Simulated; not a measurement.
# ErCo5, PBE +U: a self-consistent calculation at fixed positions

Program: an electronic-structure code (development build), plane waves with its own PAW datasets. The cell matches entry 1524175 of the Crystallography Open Database, at 1.048 times its volume per atom.

## Input

Lengths are in Å, energies in eV and positions fractional. Keys for the starting density, mixing and convergence are left out.

```yaml
crystal:
  lattice:
    - [4.94639932, 0.0, 0.0]
    - [-2.47319966, 4.28370369, 0.0]
    - [0.0, 0.0, 4.06478236]
  atoms:
    - { symbol: Er, position: [0.0, 0.0, 0.0], spin: 3.0 }
    - { symbol: Co, position: [0.5, 0.0, 0.5], spin: 3.0 }
    - { symbol: Co, position: [0.5, 0.5, 0.5], spin: 3.0 }
    - { symbol: Co, position: [0.0, 0.5, 0.5], spin: 3.0 }
    - { symbol: Co, position: [0.3333, 0.6667, 0.0], spin: 3.0 }
    - { symbol: Co, position: [0.6666, 0.3333, 0.0], spin: 3.0 }
kpoints:
  mp_grid: { grid: [4, 4, 5], shift: [0.0, 0.0, 0.5] }
magnetization:
  spin_polarized: true
scf:
  occupations: { method: fermi_dirac, width: 0.0439 }
hamiltonian:
  pseudopotentials: { kind: paw }
  xc: pbe
  hubbard:
    projectors: all-electron-ortho-atomic
    sites:
      - { species: Co, l: d, u_eff: 5.96 }
      - { species: Er, l: f, u_eff: 6.48 }
basis:
  ecutwfc: 420
```

## Result

- Free energy: -37703.7288 eV per cell, -6283.9548 eV per atom (its zero depends on the PAW datasets)
- Energy extrapolated to zero smearing: -37703.7215 eV per cell
- Valence electrons: 107
- k-points at the start of the run: 42 (the crystal's symmetry wasn't imposed)
- Spin: collinear
- Total spin moment of the cell: about 5.4 μB

Electrons near each atom are the smooth valence density's integral over a sphere (radii in Å: Er 1.40, Co 1.39). The spheres may overlap, only waves up to 11 Å⁻¹ are summed, and the values aren't ionic charges. The spin moments are the program's own, from other spheres that don't overlap.

| Atom | Electrons | Spin moment, μB |
|---|---|---|
| Er 1 | 19.83 | -3.29 |
| Co 2 | 16.85 | 1.81 |
| Co 3 | 16.86 | 1.84 |
| Co 4 | 16.85 | 1.82 |
| Co 5 | 16.80 | 1.82 |
| Co 6 | 16.80 | 1.82 |

Long-wave Fourier components of the smooth valence density, as its integral over the cell times exp(-iG·r), in electrons:

| h k l | d, Å | Re | Im |
|---|---|---|---|
| 1 0 0 | 4.284 | -11.7 | 0.00 |
| 1 -1 0 | 4.284 | -11.7 | 0.00 |
| 0 1 0 | 4.284 | -11.7 | 0.00 |
| 0 0 1 | 4.065 | 2.71 | 0.00 |
| 1 0 1 | 2.949 | 14.2 | 0.00 |
| 1 0 -1 | 2.949 | 14.2 | 0.00 |
| 1 -1 1 | 2.949 | 14.2 | 0.00 |
| 1 -1 -1 | 2.949 | 14.1 | 0.00 |
| 0 1 1 | 2.949 | 14.2 | 0.00 |
| 0 1 -1 | 2.949 | 14.2 | 0.00 |
| 2 -1 0 | 2.473 | 23.7 | 0.01 |
| 1 1 0 | 2.473 | 23.6 | 0.01 |
| 1 -2 0 | 2.473 | 23.6 | 0.01 |
| 2 0 0 | 2.142 | 31.1 | -0.01 |

This state isn't known to be the ground state. An open f shell has many self-consistent states, and a run often ends in a higher one.
